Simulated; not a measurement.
# B4Fe2H4, r2SCAN: a self-consistent calculation at fixed positions

Program: an electronic-structure code (development build), plane waves with its own PAW datasets. The cell is a known structure type with other elements put in, at an estimated volume. It was generated, and needn't be a real material.

## Input

Lengths are in Å, energies in eV and positions fractional. Keys for the starting density, mixing and convergence are left out.

```yaml
crystal:
  lattice:
    - [5.025986, 0.0, 0.0]
    - [0.0, 5.025986, 0.0]
    - [0.0, 0.0, 2.793]
  atoms:
    - { symbol: B, position: [0.394, 0.894, 0.0] }
    - { symbol: B, position: [0.106, 0.394, 0.0] }
    - { symbol: B, position: [0.606, 0.106, 0.0] }
    - { symbol: B, position: [0.894, 0.606, 0.0] }
    - { symbol: Fe, position: [0.0, 0.0, 0.0] }
    - { symbol: Fe, position: [0.5, 0.5, 0.0] }
    - { symbol: H, position: [0.183, 0.683, 0.5] }
    - { symbol: H, position: [0.317, 0.183, 0.5] }
    - { symbol: H, position: [0.817, 0.317, 0.5] }
    - { symbol: H, position: [0.683, 0.817, 0.5] }
kpoints:
  mp_grid: { grid: [4, 4, 6], shift: [0.0, 0.0, 0.5] }
magnetization:
  spin_polarized: false
scf:
  occupations: { method: fermi_dirac }
  lower_state_search: "off"
hamiltonian:
  pseudopotentials: { kind: paw }
  xc: r2scan
basis:
  ecutwfc: 500
```

## Result

- Free energy: -9646.9356 eV per cell, -964.6936 eV per atom (its zero depends on the PAW datasets)
- Energy extrapolated to zero smearing: -9646.8259 eV per cell
- Valence electrons: 48
- k-points at the start of the run: 18
- Spin: not polarised

Electrons near each atom are the smooth valence density's integral over a sphere (radii in Å: B 1.15, Fe 1.40, H 0.66). The spheres may overlap, only waves up to 11 Å⁻¹ are summed, and the values aren't ionic charges.

| Atom | Electrons |
|---|---|
| B 1 | 3.09 |
| B 2 | 3.09 |
| B 3 | 3.09 |
| B 4 | 3.09 |
| Fe 5 | 16.13 |
| Fe 6 | 16.13 |
| H 7 | 0.49 |
| H 8 | 0.49 |
| H 9 | 0.49 |
| H 10 | 0.49 |

Long-wave Fourier components of the smooth valence density, as its integral over the cell times exp(-iG·r), in electrons:

| h k l | d, Å | Re | Im |
|---|---|---|---|
| 1 1 0 | 3.554 | 20.3 | 0.00 |
| 1 -1 0 | 3.554 | 20.3 | 0.00 |
| 0 0 1 | 2.793 | 24.9 | 0.00 |
| 0 2 0 | 2.513 | 20.1 | 0.00 |
| 2 0 0 | 2.513 | 20.1 | 0.00 |
| 1 2 0 | 2.248 | 0.44 | 0.00 |
| 1 -2 0 | 2.248 | -0.44 | 0.00 |
| 2 1 0 | 2.248 | -0.44 | 0.00 |
| 2 -1 0 | 2.248 | 0.44 | 0.00 |
| 1 1 1 | 2.196 | 16.8 | 0.00 |
| 1 1 -1 | 2.196 | 16.8 | 0.00 |
| 1 -1 1 | 2.196 | 16.8 | 0.00 |
| 1 -1 -1 | 2.196 | 16.8 | 0.00 |
| 0 2 1 | 1.868 | 17.0 | 0.00 |

This state isn't known to be the ground state.
